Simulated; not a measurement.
# SbSe4Pb3, a composed functional: a self-consistent calculation at fixed positions

Program: an electronic-structure code (development build), plane waves with its own PAW datasets. The cell is a known structure type with other elements put in, at an estimated volume. It was generated, and needn't be a real material.

## Input

Lengths are in Å, energies in eV and positions fractional. Keys for the starting density, mixing and convergence are left out.

```yaml
crystal:
  lattice:
    - [-3.882961, 3.882961, 3.882961]
    - [3.882961, -3.882961, 3.882961]
    - [3.882961, 3.882961, -3.882961]
  atoms:
    - { symbol: Sb, position: [0.0, 0.0, 0.0] }
    - { symbol: Se, position: [0.3804, 0.3804, 0.3804] }
    - { symbol: Se, position: [0.6196, 0.0, 0.0] }
    - { symbol: Se, position: [0.0, 0.0, 0.6196] }
    - { symbol: Se, position: [0.0, 0.6196, 0.0] }
    - { symbol: Pb, position: [0.0, 0.5, 0.5] }
    - { symbol: Pb, position: [0.5, 0.0, 0.5] }
    - { symbol: Pb, position: [0.5, 0.5, 0.0] }
kpoints:
  mp_grid: { grid: [4, 4, 4], shift: [0.5, 0.5, 0.5] }
magnetization:
  spin_polarized: false
scf:
  occupations: { method: fermi_dirac }
  lower_state_search: "off"
hamiltonian:
  pseudopotentials: { kind: paw }
  xc: { exchange: { rpw86: 0.55, b88: 0.45 }, correlation: lyp }
basis:
  ecutwfc: 420
```

## Result

- Free energy: -64359.2079 eV per cell, -8044.9010 eV per atom (its zero depends on the PAW datasets)
- Energy extrapolated to zero smearing: -64359.1446 eV per cell
- Valence electrons: 121
- k-points at the start of the run: 6
- Spin: not polarised

Electrons near each atom are the smooth valence density's integral over a sphere (radii in Å: Sb 1.40, Se 1.40, Pb 1.40). The spheres may overlap, only waves up to 11 Å⁻¹ are summed, and the values aren't ionic charges.

| Atom | Electrons |
|---|---|
| Sb 1 | 13.23 |
| Se 2 | 14.99 |
| Se 3 | 14.99 |
| Se 4 | 14.99 |
| Se 5 | 14.99 |
| Pb 6 | 11.87 |
| Pb 7 | 11.87 |
| Pb 8 | 11.87 |

Long-wave Fourier components of the smooth valence density, as its integral over the cell times exp(-iG·r), in electrons:

| h k l | d, Å | Re | Im |
|---|---|---|---|
| 0 0 1 | 5.491 | 8.74 | 0.00 |
| 0 1 0 | 5.491 | 8.74 | 0.00 |
| 0 1 -1 | 5.491 | 8.74 | 0.00 |
| 1 0 0 | 5.491 | 8.74 | 0.00 |
| 1 0 -1 | 5.491 | 8.74 | 0.00 |
| 1 -1 0 | 5.491 | 8.74 | 0.00 |
| 1 1 -1 | 3.883 | 1.58 | 0.00 |
| 1 -1 1 | 3.883 | 1.58 | 0.00 |
| 1 -1 -1 | 3.883 | 1.58 | 0.00 |
| 0 1 1 | 3.170 | -3.07 | 26.8 |
| 0 1 -2 | 3.170 | -3.07 | 26.8 |
| 1 0 1 | 3.170 | -3.07 | 26.8 |
| 1 0 -2 | 3.170 | -3.07 | 26.8 |
| 1 -2 0 | 3.170 | -3.07 | 26.8 |

This state isn't known to be the ground state.
